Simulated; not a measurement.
# Si4Ba2, PBE: a self-consistent calculation at fixed positions

Program: an electronic-structure code (development build), plane waves with its own PAW datasets. The cell is strained, with displaced atoms. It was generated, and needn't be a real material.

## Input

Lengths are in Å, energies in eV and positions fractional. Keys for the starting density, mixing and convergence are left out.

```yaml
crystal:
  lattice:
    - [6.493235, 3.805025, 0.025098]
    - [-2.140467, 3.763552, 0.013582]
    - [0.006335, 0.020913, 4.768175]
  atoms:
    - { symbol: Si, position: [0.182795, 0.558441, 0.535082] }
    - { symbol: Si, position: [0.678968, 0.037621, 0.482514] }
    - { symbol: Si, position: [0.307135, 0.01219, 0.518546] }
    - { symbol: Si, position: [0.825894, 0.495826, 0.464805] }
    - { symbol: Ba, position: [0.007073, 0.013554, 0.005167] }
    - { symbol: Ba, position: [0.50747, 0.524549, 0.989056] }
kpoints:
  mp_grid: { grid: [3, 4, 4], shift: [0.0, 0.0, 0.0] }
magnetization:
  spin_polarized: false
scf:
  occupations: { method: cold, width: 0.0414 }
  lower_state_search: "off"
hamiltonian:
  pseudopotentials: { kind: paw }
  xc: pbe
basis:
  ecutwfc: 420
```

## Result

- Free energy: -14443.6661 eV per cell, -2407.2777 eV per atom (its zero depends on the PAW datasets)
- Energy extrapolated to zero smearing: -14443.6666 eV per cell
- Valence electrons: 36
- k-points at the start of the run: 26
- Spin: not polarised

Electrons near each atom are the smooth valence density's integral over a sphere (radii in Å: Si 1.40, Ba 1.40). The spheres may overlap, only waves up to 11 Å⁻¹ are summed, and the values aren't ionic charges.

| Atom | Electrons |
|---|---|
| Si 1 | 3.37 |
| Si 2 | 3.26 |
| Si 3 | 3.35 |
| Si 4 | 3.27 |
| Ba 5 | 7.43 |
| Ba 6 | 7.41 |

Long-wave Fourier components of the smooth valence density, as its integral over the cell times exp(-iG·r), in electrons:

| h k l | d, Å | Re | Im |
|---|---|---|---|
| 1 0 0 | 7.525 | 0.29 | -0.17 |
| 0 0 1 | 4.768 | 2.87 | 0.24 |
| 0 1 0 | 4.329 | 0.16 | 0.45 |
| 1 0 1 | 4.040 | 1.10 | -0.41 |
| 1 0 -1 | 4.016 | -1.33 | 0.69 |
| 1 1 0 | 3.774 | 7.63 | -1.30 |
| 2 0 0 | 3.763 | 4.84 | -0.98 |
| 1 -1 0 | 3.732 | 5.78 | 0.06 |
| 0 1 1 | 3.215 | -0.27 | -0.12 |
| 0 1 -1 | 3.195 | 0.14 | 0.56 |
| 1 1 1 | 2.972 | 7.45 | -1.07 |
| 2 0 1 | 2.963 | 9.54 | -0.47 |
| 1 1 -1 | 2.947 | 7.68 | -1.41 |
| 2 0 -1 | 2.944 | 8.94 | -0.61 |

This state isn't known to be the ground state.
